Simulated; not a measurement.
# Sn2P2C6H2, PBE with spin-orbit coupling: a self-consistent calculation at fixed positions

Program: an electronic-structure code (development build), plane waves with its own PAW datasets. The cell is a known structure type with other elements put in, at an estimated volume. It was generated, and needn't be a real material.

## Input

Lengths are in Å, energies in eV and positions fractional. Keys for the starting density, mixing and convergence are left out.

```yaml
crystal:
  lattice:
    - [4.593143, 0.0, 3.950649]
    - [3.480184, -6.072775, 0.0]
    - [2.367226, 0.0, -3.950649]
  atoms:
    - { symbol: Sn, position: [0.75608, 0.27076, 0.82781] }
    - { symbol: Sn, position: [0.02684, 0.72924, 0.59857] }
    - { symbol: P, position: [0.36444, 0.27832, 0.25664] }
    - { symbol: P, position: [0.64276, 0.72168, 0.03496] }
    - { symbol: C, position: [0.5957, 0.1586, 0.1785] }
    - { symbol: C, position: [0.7543, 0.8414, 0.8371] }
    - { symbol: C, position: [0.1453, 0.4368, 0.9722] }
    - { symbol: C, position: [0.5821, 0.5632, 0.909] }
    - { symbol: C, position: [0.4087, 0.3864, 0.4878] }
    - { symbol: C, position: [0.7951, 0.6136, 0.3742] }
    - { symbol: H, position: [0.266069, 0.142695, 0.379475] }
    - { symbol: H, position: [0.408764, 0.857305, 0.02217] }
kpoints:
  mp_grid: { grid: [4, 3, 4], shift: [0.5, 0.5, 0.0] }
magnetization:
  noncollinear: true
  spin_orbit: true
scf:
  occupations: { method: fermi_dirac }
hamiltonian:
  pseudopotentials: { kind: paw_fr }
  xc: pbe
basis:
  ecutwfc: 420
```

## Result

- Free energy: -15071.6616 eV per cell, -1255.9718 eV per atom (its zero depends on the PAW datasets)
- Energy extrapolated to zero smearing: -15071.5507 eV per cell
- Valence electrons: 64
- k-points at the start of the run: 24
- Spin: spinor wavefunctions, with every site's spin moment under 0.01 μB

Electrons near each atom are the smooth valence density's integral over a sphere (radii in Å: Sn 1.40, P 1.39, C 1.06, H 0.66). The spheres may overlap, only waves up to 11 Å⁻¹ are summed, and the values aren't ionic charges.

| Atom | Electrons |
|---|---|
| Sn 1 | 12.46 |
| Sn 2 | 12.46 |
| P 3 | 7.93 |
| P 4 | 7.93 |
| C 5 | 4.01 |
| C 6 | 4.01 |
| C 7 | 4.01 |
| C 8 | 4.01 |
| C 9 | 4.02 |
| C 10 | 4.02 |
| H 11 | 0.80 |
| H 12 | 0.80 |

Long-wave Fourier components of the smooth valence density, as the integral over the cell of the density times exp(-iG·r), in electrons:

| h k l | d, Å | Re | Im |
|---|---|---|---|
| 0 1 0 | 6.073 | -11.4 | 0.00 |
| 1 0 0 | 5.358 | 0.73 | 14.0 |
| 1 1 0 | 5.358 | 0.73 | 14.0 |
| 0 1 1 | 4.252 | -2.68 | -10.5 |
| 0 0 1 | 4.252 | 2.68 | 10.5 |
| 1 2 0 | 3.351 | -2.43 | -9.77 |
| 1 -1 0 | 3.351 | -2.43 | -9.77 |
| 1 1 -1 | 3.312 | 3.35 | -19.9 |
| 1 -1 -1 | 3.312 | -3.35 | 19.9 |
| 0 2 0 | 3.036 | -17.5 | 0.00 |
| 0 1 -1 | 3.021 | 2.59 | -5.41 |
| 0 2 1 | 3.021 | -2.59 | -5.41 |
| 2 1 0 | 2.985 | 4.03 | 13.2 |
| 1 0 1 | 2.933 | -14.7 | 13.9 |

This state isn't known to be the ground state.
